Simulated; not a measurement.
# Bi2Cd6, r2SCAN: a self-consistent calculation at fixed positions

Program: an electronic-structure code (development build), plane waves with its own PAW datasets. The cell is a known structure type with other elements put in, then strained and with its atoms displaced. It was generated, and needn't be a real material.

## Input

Lengths are in Å, energies in eV and positions fractional. Keys for the starting density, mixing and convergence are left out.

```yaml
crystal:
  lattice:
    - [5.701546, -0.019424, -0.054885]
    - [-2.867595, 4.901219, 0.010119]
    - [-0.097267, -0.035451, 9.916429]
  atoms:
    - { symbol: Bi, position: [0.335026, 0.677762, 0.219553] }
    - { symbol: Bi, position: [0.662686, 0.372739, 0.749244] }
    - { symbol: Cd, position: [0.999013, 0.00406, 0.218615] }
    - { symbol: Cd, position: [0.04161, 0.072425, 0.752953] }
    - { symbol: Cd, position: [0.330281, 0.656456, 0.604483] }
    - { symbol: Cd, position: [0.660895, 0.30183, 0.065631] }
    - { symbol: Cd, position: [0.317469, 0.637338, 0.938674] }
    - { symbol: Cd, position: [0.696397, 0.320498, 0.429958] }
kpoints:
  mp_grid: { grid: [4, 4, 2], shift: [0.0, 0.5, 0.0] }
magnetization:
  spin_polarized: false
scf:
  occupations: { method: fermi_dirac }
  lower_state_search: "off"
hamiltonian:
  pseudopotentials: { kind: paw }
  xc: r2scan
basis:
  ecutwfc: 500
```

## Result

- Free energy: -74428.4669 eV per cell, -9303.5584 eV per atom (its zero depends on the PAW datasets)
- Energy extrapolated to zero smearing: -74428.3980 eV per cell
- Valence electrons: 150
- k-points at the start of the run: 16
- Spin: not polarised

Electrons near each atom are the smooth valence density's integral over a sphere (radii in Å: Bi 1.40, Cd 1.40). The spheres may overlap, only waves up to 11 Å⁻¹ are summed, and the values aren't ionic charges.

| Atom | Electrons |
|---|---|
| Bi 1 | 12.78 |
| Bi 2 | 12.76 |
| Cd 3 | 18.56 |
| Cd 4 | 18.58 |
| Cd 5 | 18.58 |
| Cd 6 | 18.57 |
| Cd 7 | 18.63 |
| Cd 8 | 18.55 |

Long-wave Fourier components of the smooth valence density, as its integral over the cell times exp(-iG·r), in electrons:

| h k l | d, Å | Re | Im |
|---|---|---|---|
| 0 0 1 | 9.915 | 9.48 | 3.66 |
| 0 0 2 | 4.957 | -16.1 | -14.3 |
| 1 -1 0 | 4.940 | -13.5 | 7.61 |
| 1 0 0 | 4.911 | -8.35 | -4.29 |
| 0 1 0 | 4.891 | -14.0 | -10.1 |
| 1 -1 -1 | 4.445 | 10.6 | -2.15 |
| 1 0 -1 | 4.437 | -12.9 | -3.55 |
| 0 1 -1 | 4.399 | 2.89 | 10.2 |
| 1 -1 1 | 4.399 | -4.67 | 8.00 |
| 0 1 1 | 4.374 | 0.08 | -7.08 |
| 1 0 1 | 4.365 | 11.8 | -7.60 |
| 1 0 -2 | 3.525 | -26.0 | 6.34 |
| 1 -1 -2 | 3.523 | -46.4 | -0.71 |
| 0 1 -2 | 3.494 | -40.2 | 2.75 |

This state isn't known to be the ground state.
